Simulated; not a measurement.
# Sm2S2, r2SCAN: a self-consistent calculation at fixed positions

Program: an electronic-structure code (development build), plane waves with its own PAW datasets. The cell is strained, with displaced atoms. It was generated, and needn't be a real material.

## Input

Lengths are in Å, energies in eV and positions fractional. Keys for the starting density, mixing and convergence are left out.

```yaml
crystal:
  lattice:
    - [-2.864913, 0.015597, 2.954097]
    - [2.922238, -0.015646, 3.011422]
    - [-0.031243, 5.828394, -4.9e-05]
  atoms:
    - { symbol: Sm, position: [0.024123, 0.010353, 0.011454] }
    - { symbol: Sm, position: [0.468088, 0.463401, 0.481395] }
    - { symbol: S, position: [0.992882, 0.001455, 0.481147] }
    - { symbol: S, position: [0.526304, 0.509926, 0.968004] }
kpoints:
  mp_grid: { grid: [5, 4, 3], shift: [0.5, 0.5, 0.5] }
magnetization:
  spin_polarized: false
scf:
  occupations: { method: fermi_dirac, width: 0.0965 }
  lower_state_search: standard
hamiltonian:
  pseudopotentials: { kind: paw }
  xc: r2scan
basis:
  ecutwfc: 500
```

## Result

- Free energy: -18327.4283 eV per cell, -4581.8571 eV per atom (its zero depends on the PAW datasets)
- Energy extrapolated to zero smearing: -18327.3221 eV per cell
- Valence electrons: 44
- k-points at the start of the run: 30
- Spin: not polarised

Electrons near each atom are the smooth valence density's integral over a sphere (radii in Å: Sm 1.40, S 1.32). The spheres may overlap, only waves up to 11 Å⁻¹ are summed, and the values aren't ionic charges.

| Atom | Electrons |
|---|---|
| Sm 1 | 13.71 |
| Sm 2 | 13.71 |
| S 3 | 5.45 |
| S 4 | 5.42 |

Long-wave Fourier components of the smooth valence density, as its integral over the cell times exp(-iG·r), in electrons:

| h k l | d, Å | Re | Im |
|---|---|---|---|
| 0 0 1 | 5.828 | 0.00 | -2.09 |
| 0 1 0 | 4.194 | 0.28 | -3.10 |
| 1 0 0 | 4.113 | 0.14 | -3.07 |
| 0 1 -1 | 3.417 | 13.1 | 2.47 |
| 0 1 1 | 3.392 | 12.3 | 1.17 |
| 1 0 1 | 3.373 | 12.2 | 0.22 |
| 1 0 -1 | 3.348 | 13.0 | 1.44 |
| 1 1 0 | 2.982 | 21.6 | 1.24 |
| 0 0 2 | 2.914 | 21.5 | 2.36 |
| 1 -1 0 | 2.893 | 21.8 | -1.10 |
| 1 1 1 | 2.655 | 0.83 | -6.57 |
| 1 1 -1 | 2.655 | 0.11 | -4.15 |
| 1 -1 1 | 2.603 | -0.06 | -2.01 |
| 1 -1 -1 | 2.580 | -0.02 | 0.54 |

This state isn't known to be the ground state.
